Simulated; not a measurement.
# BeMo2S4, r2SCAN: a self-consistent calculation at fixed positions

Program: an electronic-structure code (development build), plane waves with its own PAW datasets. The cell is a crystal's, with a point defect. It was generated, and needn't be a real material.

## Input

Lengths are in Å, energies in eV and positions fractional. Keys for the starting density, mixing and convergence are left out.

```yaml
crystal:
  lattice:
    - [-0.006309, 3.305453, 0.007305]
    - [3.727214, -1.648332, 5.206996]
    - [2.869126, -0.016995, -5.207526]
  atoms:
    - { symbol: Be, position: [0.017657, 0.012849, 0.012922] }
    - { symbol: Mo, position: [0.378934, 0.728051, 0.004696] }
    - { symbol: S, position: [0.64395, 0.291837, 0.976511] }
    - { symbol: S, position: [0.093192, 0.224928, 0.44781] }
    - { symbol: S, position: [0.886652, 0.756866, 0.519939] }
    - { symbol: Mo, position: [0.199665, 0.517063, 0.317589] }
    - { symbol: S, position: [0.750508, 0.467478, 0.687573] }
kpoints:
  mp_grid: { grid: [6, 3, 4], shift: [0.0, 0.0, 0.5] }
magnetization:
  spin_polarized: false
scf:
  occupations: { method: fermi_dirac }
  lower_state_search: "off"
hamiltonian:
  pseudopotentials: { kind: paw }
  xc: r2scan
total_charge: 1
basis:
  ecutwfc: 500
```

## Result

- Free energy: -13658.6120 eV per cell, -1951.2303 eV per atom (its zero depends on the PAW datasets)
- Energy extrapolated to zero smearing: -13658.5197 eV per cell
- Valence electrons: 53
- k-points at the start of the run: 36
- Spin: not polarised

Electrons near each atom are the smooth valence density's integral over a sphere (radii in Å: Be 1.31, Mo 1.40, S 1.32). The spheres may overlap, only waves up to 11 Å⁻¹ are summed, and the values aren't ionic charges.

| Atom | Electrons |
|---|---|
| Be 1 | 1.71 |
| Mo 2 | 12.39 |
| S 3 | 5.30 |
| S 4 | 5.43 |
| S 5 | 5.65 |
| Mo 6 | 13.10 |
| S 7 | 5.54 |

Long-wave Fourier components of the smooth valence density, as its integral over the cell times exp(-iG·r), in electrons:

| h k l | d, Å | Re | Im |
|---|---|---|---|
| 0 1 0 | 5.776 | -16.6 | 7.19 |
| 0 0 1 | 5.362 | 1.90 | -6.82 |
| 0 1 -1 | 5.209 | 3.03 | 0.62 |
| 0 1 1 | 3.285 | 3.30 | 9.85 |
| 0 2 -1 | 3.180 | -5.33 | 4.58 |
| 1 -1 0 | 3.179 | -6.00 | 9.03 |
| 1 0 0 | 3.177 | 0.04 | -8.16 |
| 0 1 -2 | 2.971 | 3.74 | 9.57 |
| 1 0 -1 | 2.896 | -1.38 | 1.18 |
| 0 2 0 | 2.888 | -3.97 | -2.19 |
| 1 -1 1 | 2.882 | 2.49 | 4.11 |
| 0 0 2 | 2.681 | 6.84 | 4.62 |
| 1 -1 -1 | 2.608 | -14.1 | 0.27 |
| 0 2 -2 | 2.604 | -18.0 | -3.24 |

This state isn't known to be the ground state.
